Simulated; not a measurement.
# I4Tl2Ag2, PBE with spin-orbit coupling: a self-consistent calculation at fixed positions

Program: an electronic-structure code (development build), plane waves with its own PAW datasets. The cell is strained, with displaced atoms. It was generated, and needn't be a real material.

## Input

Lengths are in Å, energies in eV and positions fractional. Keys for the starting density, mixing and convergence are left out.

```yaml
crystal:
  lattice:
    - [-4.058096, 4.077133, 3.731652]
    - [4.069685, -4.07681, 3.743918]
    - [4.048456, 4.067169, -3.7313]
  atoms:
    - { symbol: I, position: [0.687958, 0.197335, 0.879422] }
    - { symbol: I, position: [0.159387, 0.284745, 0.488299] }
    - { symbol: I, position: [0.309294, 0.81885, 0.123088] }
    - { symbol: I, position: [0.825433, 0.687788, 0.500933] }
    - { symbol: Tl, position: [0.257849, 0.263503, 0.004171] }
    - { symbol: Tl, position: [0.75491, 0.766526, 0.012498] }
    - { symbol: Ag, position: [0.236711, 0.748242, 0.498088] }
    - { symbol: Ag, position: [0.759531, 0.272583, 0.521613] }
kpoints:
  mp_grid: { grid: [3, 3, 3], shift: [0.5, 0.0, 0.0] }
magnetization:
  noncollinear: true
  spin_orbit: true
scf:
  occupations: { method: fermi_dirac }
hamiltonian:
  pseudopotentials: { kind: paw_fr }
  xc: pbe
basis:
  ecutwfc: 420
```

## Result

- Free energy: -68212.3616 eV per cell, -8526.5452 eV per atom (its zero depends on the PAW datasets)
- Energy extrapolated to zero smearing: -68212.3614 eV per cell
- Valence electrons: 132
- k-points at the start of the run: 14
- Spin: spinor wavefunctions, with every site's spin moment under 0.01 μB

Electrons near each atom are the smooth valence density's integral over a sphere (radii in Å: I 1.40, Tl 1.40, Ag 1.40). The spheres may overlap, only waves up to 11 Å⁻¹ are summed, and the values aren't ionic charges.

| Atom | Electrons |
|---|---|
| I 1 | 15.11 |
| I 2 | 15.11 |
| I 3 | 15.10 |
| I 4 | 15.14 |
| Tl 5 | 11.17 |
| Tl 6 | 11.18 |
| Ag 7 | 17.97 |
| Ag 8 | 18.01 |

Long-wave Fourier components of the smooth valence density, as its integral over the cell times exp(-iG·r), in electrons:

| h k l | d, Å | Re | Im |
|---|---|---|---|
| 1 -1 0 | 5.756 | -21.6 | -3.92 |
| 0 0 1 | 5.743 | -20.3 | -0.18 |
| 0 1 0 | 5.508 | -0.24 | -1.14 |
| 1 0 0 | 5.508 | 5.78 | 0.62 |
| 0 1 -1 | 5.507 | -1.33 | 1.00 |
| 1 0 -1 | 5.491 | -3.19 | -0.01 |
| 1 -1 1 | 4.072 | 13.5 | -0.35 |
| 1 -1 -1 | 4.059 | 11.6 | 6.10 |
| 1 1 -1 | 3.738 | 1.73 | 2.66 |
| 1 -2 1 | 3.277 | 27.9 | -1.00 |
| 1 -2 0 | 3.273 | -25.0 | 1.94 |
| 2 -1 0 | 3.273 | 27.0 | 0.59 |
| 1 0 1 | 3.272 | -34.9 | -0.79 |
| 0 1 1 | 3.269 | 29.9 | -1.05 |

This state isn't known to be the ground state.
